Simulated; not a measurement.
# Y2Sb2Ni2, a composed functional: a self-consistent calculation at fixed positions

Program: an electronic-structure code (development build), plane waves with its own PAW datasets. The cell is a slab in vacuum. It was generated, and needn't be a real material.

## Input

Lengths are in Å, energies in eV and positions fractional. Keys for the starting density, mixing and convergence are left out.

```yaml
crystal:
  lattice:
    - [6.438802, 0.0, 0.0]
    - [0.125554, 4.557663, 0.0]
    - [0.0, 0.0, 19.51509919]
  atoms:
    - { symbol: "Y", position: [0.773621, 0.748166, 0.43556017] }
    - { symbol: "Y", position: [0.240233, 0.272018, 0.56199445] }
    - { symbol: Sb, position: [0.269745, 0.756285, 0.44503682] }
    - { symbol: Sb, position: [0.745621, 0.263931, 0.55003791] }
    - { symbol: Ni, position: [0.499165, 0.260515, 0.44717924], spin: 2.0 }
    - { symbol: Ni, position: [0.979294, 0.777587, 0.56443983], spin: -2.0 }
kpoints:
  mp_grid: { grid: [3, 4, 1], shift: [0.5, 0.5, 0.0] }
magnetization:
  spin_polarized: true
scf:
  occupations: { method: fermi_dirac }
hamiltonian:
  pseudopotentials: { kind: paw }
  xc: { exchange: b88, correlation: none }
efield:
  axis: 3
  dipole_correction: true
  amplitude: 0.067
basis:
  ecutwfc: 420
```

## Result

- Free energy: -32103.7899 eV per cell, -5350.6317 eV per atom (its zero depends on the PAW datasets)
- Energy extrapolated to zero smearing: -32103.7295 eV per cell
- Valence electrons: 88
- k-points at the start of the run: 6
- Spin: collinear
- Total spin moment of the cell: about 0.1 μB

Electrons near each atom are the smooth valence density's integral over a sphere (radii in Å: Y 1.40, Sb 1.40, Ni 1.38). The spheres may overlap, only waves up to 11 Å⁻¹ are summed, and the values aren't ionic charges. The spin moments are the program's own, from other spheres that don't overlap.

| Atom | Electrons | Spin moment, μB |
|---|---|---|
| Y 1 | 8.79 | 0.01 |
| Y 2 | 8.81 | 0.04 |
| Sb 3 | 13.16 | -0.01 |
| Sb 4 | 13.21 | 0.00 |
| Ni 5 | 17.56 | -0.05 |
| Ni 6 | 17.44 | -0.09 |

Long-wave Fourier components of the smooth valence density, as its integral over the cell times exp(-iG·r), in electrons:

| h k l | d, Å | Re | Im |
|---|---|---|---|
| 0 0 1 | 19.515 | -81.1 | 0.62 |
| 0 0 2 | 9.758 | 62.3 | -0.96 |
| 0 0 3 | 6.505 | -36.3 | 0.82 |
| 1 0 0 | 6.436 | -0.28 | 2.08 |
| 1 0 1 | 6.112 | -2.07 | 10.2 |
| 1 0 -1 | 6.112 | 3.54 | -14.2 |
| 1 0 2 | 5.373 | 3.46 | -20.5 |
| 1 0 -2 | 5.373 | -7.33 | 23.9 |
| 0 0 4 | 4.879 | 9.03 | -0.10 |
| 1 0 3 | 4.575 | -4.10 | 27.1 |
| 1 0 -3 | 4.575 | 11.0 | -29.7 |
| 0 1 0 | 4.558 | 0.02 | -0.08 |
| 0 1 1 | 4.438 | 1.79 | 1.23 |
| 0 1 -1 | 4.438 | -1.73 | 0.05 |

This state isn't known to be the ground state.
